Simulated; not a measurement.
# Pb2PrNi2, r2SCAN: a self-consistent calculation at fixed positions

Program: an electronic-structure code (development build), plane waves with its own PAW datasets. The cell is a known structure type with other elements put in, at an estimated volume. It was generated, and needn't be a real material.

## Input

Lengths are in Å, energies in eV and positions fractional. Keys for the starting density, mixing and convergence are left out.

```yaml
crystal:
  lattice:
    - [0.0, 4.542629, 0.0]
    - [4.542629, 0.0, 0.0]
    - [2.271315, 2.271315, -5.194946]
  atoms:
    - { symbol: Pb, position: [0.375, 0.375, 0.25] }
    - { symbol: Pb, position: [0.625, 0.625, 0.75] }
    - { symbol: Pr, position: [0.0, 0.0, 0.0] }
    - { symbol: Ni, position: [0.75, 0.25, 0.5] }
    - { symbol: Ni, position: [0.25, 0.75, 0.5] }
kpoints:
  mp_grid: { grid: [4, 4, 4], shift: [0.0, 0.0, 0.0] }
magnetization:
  spin_polarized: false
scf:
  occupations: { method: fermi_dirac }
hamiltonian:
  pseudopotentials: { kind: paw }
  xc: r2scan
basis:
  ecutwfc: 500
```

## Result

- Free energy: -42480.0299 eV per cell, -8496.0060 eV per atom (its zero depends on the PAW datasets)
- Energy extrapolated to zero smearing: -42479.8184 eV per cell
- Valence electrons: 77
- k-points at the start of the run: 36 (the crystal's symmetry wasn't imposed)
- Spin: not polarised

Electrons near each atom are the smooth valence density's integral over a sphere (radii in Å: Pb 1.40, Pr 1.40, Ni 1.38). The spheres may overlap, only waves up to 11 Å⁻¹ are summed, and the values aren't ionic charges.

| Atom | Electrons |
|---|---|
| Pb 1 | 12.37 |
| Pb 2 | 12.37 |
| Pr 3 | 10.23 |
| Ni 4 | 17.56 |
| Ni 5 | 17.56 |

Long-wave Fourier components of the smooth valence density, as its integral over the cell times exp(-iG·r), in electrons:

| h k l | d, Å | Re | Im |
|---|---|---|---|
| 0 0 1 | 5.195 | -23.2 | 0.00 |
| 0 1 1 | 4.162 | -5.95 | 0.00 |
| 1 0 1 | 4.162 | -5.95 | 0.00 |
| 0 1 0 | 4.162 | -5.95 | 0.00 |
| 1 0 0 | 4.162 | -5.95 | 0.00 |
| 1 -1 0 | 3.212 | -6.11 | 0.00 |
| 1 1 1 | 3.212 | -6.11 | 0.00 |
| 0 1 2 | 2.754 | 14.5 | 0.00 |
| 1 0 2 | 2.754 | 14.5 | 0.00 |
| 0 1 -1 | 2.754 | 14.5 | 0.00 |
| 1 0 -1 | 2.754 | 14.5 | 0.00 |
| 1 1 2 | 2.732 | 30.8 | 0.00 |
| 1 -1 1 | 2.732 | 30.8 | 0.00 |
| 1 -1 -1 | 2.732 | 30.8 | 0.00 |

This state isn't known to be the ground state.
